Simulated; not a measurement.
# Sr2MgNbO6, PBE: a self-consistent calculation at fixed positions

Program: an electronic-structure code (development build), plane waves with its own PAW datasets. The cell is a known structure type with other elements put in, then strained and with its atoms displaced. It was generated, and needn't be a real material.

## Input

Lengths are in Å, energies in eV and positions fractional. Keys for the starting density, mixing and convergence are left out.

```yaml
crystal:
  lattice:
    - [-2.709168, 2.897775, 4.01078]
    - [2.726676, -2.959426, 4.075381]
    - [2.644247, 2.894501, -4.05454]
  atoms:
    - { symbol: Sr, position: [0.227326, 0.714498, 0.424697] }
    - { symbol: Sr, position: [0.68977, 0.227619, 0.432118] }
    - { symbol: Mg, position: [0.964741, 0.994902, 0.009571] }
    - { symbol: Nb, position: [0.500648, 0.498845, 0.001907] }
    - { symbol: O, position: [0.21026, 0.279457, 0.038193] }
    - { symbol: O, position: [0.730546, 0.686957, 0.963289] }
    - { symbol: O, position: [0.221405, 0.238076, 0.546044] }
    - { symbol: O, position: [0.293536, 0.75352, 0.959503] }
    - { symbol: O, position: [0.798443, 0.730099, 0.458219] }
    - { symbol: O, position: [0.740496, 0.208733, 0.042911] }
kpoints:
  mp_grid: { grid: [4, 4, 5], shift: [0.0, 0.5, 0.0] }
magnetization:
  spin_polarized: false
scf:
  occupations: { method: fermi_dirac, width: 0.031 }
  lower_state_search: "off"
hamiltonian:
  pseudopotentials: { kind: paw }
  xc: pbe
basis:
  ecutwfc: 420
```

## Result

- Free energy: -16977.6743 eV per cell, -1697.7674 eV per atom (its zero depends on the PAW datasets)
- Energy extrapolated to zero smearing: -16977.6584 eV per cell
- Valence electrons: 79
- k-points at the start of the run: 40
- Spin: not polarised

Electrons near each atom are the smooth valence density's integral over a sphere (radii in Å: Sr 1.40, Mg 1.40, Nb 1.40, O 0.95). The spheres may overlap, only waves up to 11 Å⁻¹ are summed, and the values aren't ionic charges.

| Atom | Electrons |
|---|---|
| Sr 1 | 8.19 |
| Sr 2 | 8.16 |
| Mg 3 | 10.17 |
| Nb 4 | 12.75 |
| O 5 | 5.67 |
| O 6 | 5.80 |
| O 7 | 5.78 |
| O 8 | 5.71 |
| O 9 | 5.75 |
| O 10 | 5.74 |

Long-wave Fourier components of the smooth valence density, as its integral over the cell times exp(-iG·r), in electrons:

| h k l | d, Å | Re | Im |
|---|---|---|---|
| 0 1 -1 | 4.742 | 0.07 | 0.64 |
| 1 0 0 | 4.675 | -1.35 | 1.61 |
| 0 1 0 | 4.485 | -3.33 | -0.14 |
| 1 0 -1 | 4.461 | -6.11 | 3.18 |
| 1 1 -1 | 4.043 | 11.7 | 0.26 |
| 1 -1 0 | 3.984 | 13.7 | 1.94 |
| 0 0 1 | 3.893 | 15.5 | -5.85 |
| 1 -1 1 | 2.895 | 12.7 | 9.52 |
| 0 2 -1 | 2.859 | 15.0 | -1.61 |
| 2 0 -1 | 2.817 | 12.3 | 1.76 |
| 1 1 -2 | 2.812 | 11.9 | -3.82 |
| 1 1 0 | 2.796 | 12.3 | 2.73 |
| 1 -1 -1 | 2.685 | 11.8 | 2.28 |
| 1 -2 1 | 2.464 | -5.68 | 1.37 |

This state isn't known to be the ground state.
